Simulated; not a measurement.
# RhAl, a composed functional: a self-consistent calculation at fixed positions

Program: an electronic-structure code (development build), plane waves with its own PAW datasets. The cell is a known structure type with other elements put in, then strained and with its atoms displaced. It was generated, and needn't be a real material.

## Input

Lengths are in Å, energies in eV and positions fractional. Keys for the starting density, mixing and convergence are left out.

```yaml
crystal:
  lattice:
    - [2.971695, 0.007706, -0.044742]
    - [0.007706, 2.873829, -0.108321]
    - [-0.044742, -0.108321, 2.936073]
  atoms:
    - { symbol: Rh, position: [0.423535, 0.477077, 0.573552] }
    - { symbol: Al, position: [0.0507, 0.102885, 0.009969] }
kpoints:
  mp_grid: { grid: [6, 6, 6], shift: [0.0, 0.5, 0.0] }
magnetization:
  spin_polarized: false
scf:
  occupations: { method: methfessel_paxton, width: 0.0172 }
  lower_state_search: "off"
hamiltonian:
  pseudopotentials: { kind: paw }
  xc: { exchange: { pbe: 0.3, b88: 0.7 }, correlation: vwn5 }
basis:
  ecutwfc: 420
```

## Result

- Free energy: -7018.3863 eV per cell, -3509.1931 eV per atom (its zero depends on the PAW datasets)
- Energy extrapolated to zero smearing: -7018.3862 eV per cell
- Valence electrons: 20
- k-points at the start of the run: 108
- Spin: not polarised

Electrons near each atom are the smooth valence density's integral over a sphere (radii in Å: Rh 1.40, Al 1.40). The spheres may overlap, only waves up to 11 Å⁻¹ are summed, and the values aren't ionic charges.

| Atom | Electrons |
|---|---|
| Rh 1 | 16.94 |
| Al 2 | 3.40 |

Long-wave Fourier components of the smooth valence density, as its integral over the cell times exp(-iG·r), in electrons:

| h k l | d, Å | Re | Im |
|---|---|---|---|
| 1 0 0 | 2.971 | -8.99 | -5.24 |
| 0 0 1 | 2.929 | -8.99 | 4.74 |
| 0 1 0 | 2.868 | -9.95 | -1.86 |
| 0 1 -1 | 2.130 | 5.94 | 4.20 |
| 1 0 -1 | 2.118 | 4.17 | 5.88 |
| 1 1 0 | 2.067 | 5.56 | 4.18 |
| 1 -1 0 | 2.060 | 6.52 | 2.28 |
| 1 0 1 | 2.055 | 6.86 | 0.16 |
| 0 1 1 | 1.977 | 6.10 | -1.96 |
| 1 1 -1 | 1.751 | -2.58 | -4.58 |
| 1 -1 1 | 1.711 | -5.22 | 0.58 |
| 1 -1 -1 | 1.659 | -3.51 | -3.48 |
| 1 1 1 | 1.633 | -4.65 | -0.58 |
| 2 0 0 | 1.485 | 1.97 | 3.06 |

This state isn't known to be the ground state.
